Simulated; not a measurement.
# Te4Tm4, a composed functional: a self-consistent calculation at fixed positions

Program: an electronic-structure code (development build), plane waves with its own PAW datasets. The cell is disordered. It was generated, and needn't be a real material.

## Input

Lengths are in Å, energies in eV and positions fractional. Keys for the starting density, mixing and convergence are left out.

```yaml
crystal:
  lattice:
    - [6.013237, -0.375489, 0.310672]
    - [-0.202219, 6.651523, -0.222836]
    - [-0.370673, 0.004657, 6.665588]
  atoms:
    - { symbol: Te, position: [0.937786, 0.411835, 0.624448] }
    - { symbol: Te, position: [0.011856, 0.861656, 0.085408] }
    - { symbol: Te, position: [0.417888, 0.439394, 0.556245] }
    - { symbol: Te, position: [0.373832, 0.317086, 0.967114] }
    - { symbol: Tm, position: [0.47491, 0.011394, 0.336524] }
    - { symbol: Tm, position: [0.466013, 0.842401, 0.83607] }
    - { symbol: Tm, position: [0.878445, 0.341028, 0.104152] }
    - { symbol: Tm, position: [0.969048, 0.911935, 0.579312] }
kpoints:
  mp_grid: { grid: [3, 3, 3], shift: [0.5, 0.5, 0.0] }
magnetization:
  spin_polarized: false
scf:
  occupations: { method: fermi_dirac, width: 0.0337 }
  lower_state_search: "off"
hamiltonian:
  pseudopotentials: { kind: paw }
  xc: { exchange: b88, correlation: pbe }
basis:
  ecutwfc: 420
```

## Result

- Free energy: -79788.1081 eV per cell, -9973.5135 eV per atom (its zero depends on the PAW datasets)
- Energy extrapolated to zero smearing: -79787.9446 eV per cell
- Valence electrons: 156
- k-points at the start of the run: 14
- Spin: not polarised

Electrons near each atom are the smooth valence density's integral over a sphere (radii in Å: Te 1.40, Tm 1.40). The spheres may overlap, only waves up to 11 Å⁻¹ are summed, and the values aren't ionic charges.

| Atom | Electrons |
|---|---|
| Te 1 | 14.12 |
| Te 2 | 14.14 |
| Te 3 | 14.12 |
| Te 4 | 14.18 |
| Tm 5 | 20.87 |
| Tm 6 | 20.86 |
| Tm 7 | 20.82 |
| Tm 8 | 20.85 |

Long-wave Fourier components of the smooth valence density, as the integral over the cell of the density times exp(-iG·r), in electrons:

| h k l | d, Å | Re | Im |
|---|---|---|---|
| 0 0 1 | 6.673 | 0.86 | 7.85 |
| 0 1 0 | 6.625 | 16.8 | -5.46 |
| 1 0 0 | 6.006 | -0.56 | -1.88 |
| 0 1 -1 | 4.777 | 9.47 | 3.40 |
| 1 -1 0 | 4.675 | -13.8 | -4.14 |
| 0 1 1 | 4.629 | -22.5 | -16.5 |
| 1 0 -1 | 4.479 | -8.33 | 2.63 |
| 1 0 1 | 4.449 | 5.96 | -3.47 |
| 1 1 0 | 4.255 | -3.47 | -5.04 |
| 1 -1 1 | 3.859 | -26.8 | 19.9 |
| 1 -1 -1 | 3.799 | 1.97 | -14.3 |
| 1 1 -1 | 3.629 | -3.84 | -23.1 |
| 1 1 1 | 3.547 | -0.03 | -9.81 |
| 0 0 2 | 3.336 | 20.1 | -22.6 |

This state isn't known to be the ground state. Spin polarisation was switched off, and a magnetic state may lie much lower.
